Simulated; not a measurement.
# H6S3, r2SCAN: a self-consistent calculation at fixed positions

Program: an electronic-structure code (development build), plane waves with its own PAW datasets. The cell is a slab in vacuum. It was generated, and needn't be a real material.

## Input

Lengths are in Å, energies in eV and positions fractional. Keys for the starting density, mixing and convergence are left out.

```yaml
crystal:
  lattice:
    - [4.156101, 0.0, 0.0]
    - [0.288593, 3.943767, 0.0]
    - [0.0, 0.0, 24.28172473]
  atoms:
    - { symbol: H, position: [0.609908, 0.908511, 0.40441705] }
    - { symbol: H, position: [0.105513, 0.354944, 0.51414246] }
    - { symbol: H, position: [0.641291, 0.892052, 0.64982889] }
    - { symbol: H, position: [0.124185, 0.379198, 0.40153451] }
    - { symbol: H, position: [0.630306, 0.84354, 0.52506492] }
    - { symbol: H, position: [0.125134, 0.342192, 0.64994249] }
    - { symbol: S, position: [0.152647, 0.889574, 0.35005751] }
    - { symbol: S, position: [0.618887, 0.294234, 0.4613304] }
    - { symbol: S, position: [0.13772, 0.86536, 0.57932296] }
kpoints:
  mp_grid: { grid: [4, 5, 1], shift: [0.0, 0.5, 0.0] }
magnetization:
  spin_polarized: false
scf:
  occupations: { method: fermi_dirac, width: 0.0373 }
  lower_state_search: "off"
hamiltonian:
  pseudopotentials: { kind: paw }
  xc: r2scan
efield:
  axis: 3
  dipole_correction: true
basis:
  ecutwfc: 500
```

## Result

- Free energy: -2797.1861 eV per cell, -310.7985 eV per atom (its zero depends on the PAW datasets)
- Energy extrapolated to zero smearing: -2797.1684 eV per cell
- Valence electrons: 24
- k-points at the start of the run: 11
- Spin: not polarised

Electrons near each atom are the smooth valence density's integral over a sphere (radii in Å: H 0.66, S 1.32). The spheres may overlap, only waves up to 11 Å⁻¹ are summed, and the values aren't ionic charges.

| Atom | Electrons |
|---|---|
| H 1 | 0.40 |
| H 2 | 0.38 |
| H 3 | 0.39 |
| H 4 | 0.38 |
| H 5 | 0.38 |
| H 6 | 0.38 |
| S 7 | 4.78 |
| S 8 | 4.82 |
| S 9 | 4.73 |

Long-wave Fourier components of the smooth valence density, as the integral over the cell of the density times exp(-iG·r), in electrons:

| h k l | d, Å | Re | Im |
|---|---|---|---|
| 0 0 1 | 24.282 | -19.2 | -2.70 |
| 0 0 2 | 12.141 | 8.29 | 2.79 |
| 0 0 3 | 8.094 | 1.21 | -0.37 |
| 0 0 4 | 6.070 | -4.43 | -2.01 |
| 0 0 5 | 4.856 | 2.33 | 2.01 |
| 1 0 0 | 4.145 | 1.89 | -3.32 |
| 1 0 1 | 4.086 | -1.42 | 1.84 |
| 1 0 -1 | 4.086 | -0.12 | 1.66 |
| 0 0 6 | 4.047 | 0.61 | 0.27 |
| 0 1 0 | 3.944 | 4.42 | 1.29 |
| 1 0 2 | 3.923 | -2.08 | 0.43 |
| 1 0 -2 | 3.923 | -1.26 | 2.85 |
| 0 1 1 | 3.893 | -3.14 | -0.93 |
| 0 1 -1 | 3.893 | -2.63 | 0.57 |

This state isn't known to be the ground state.
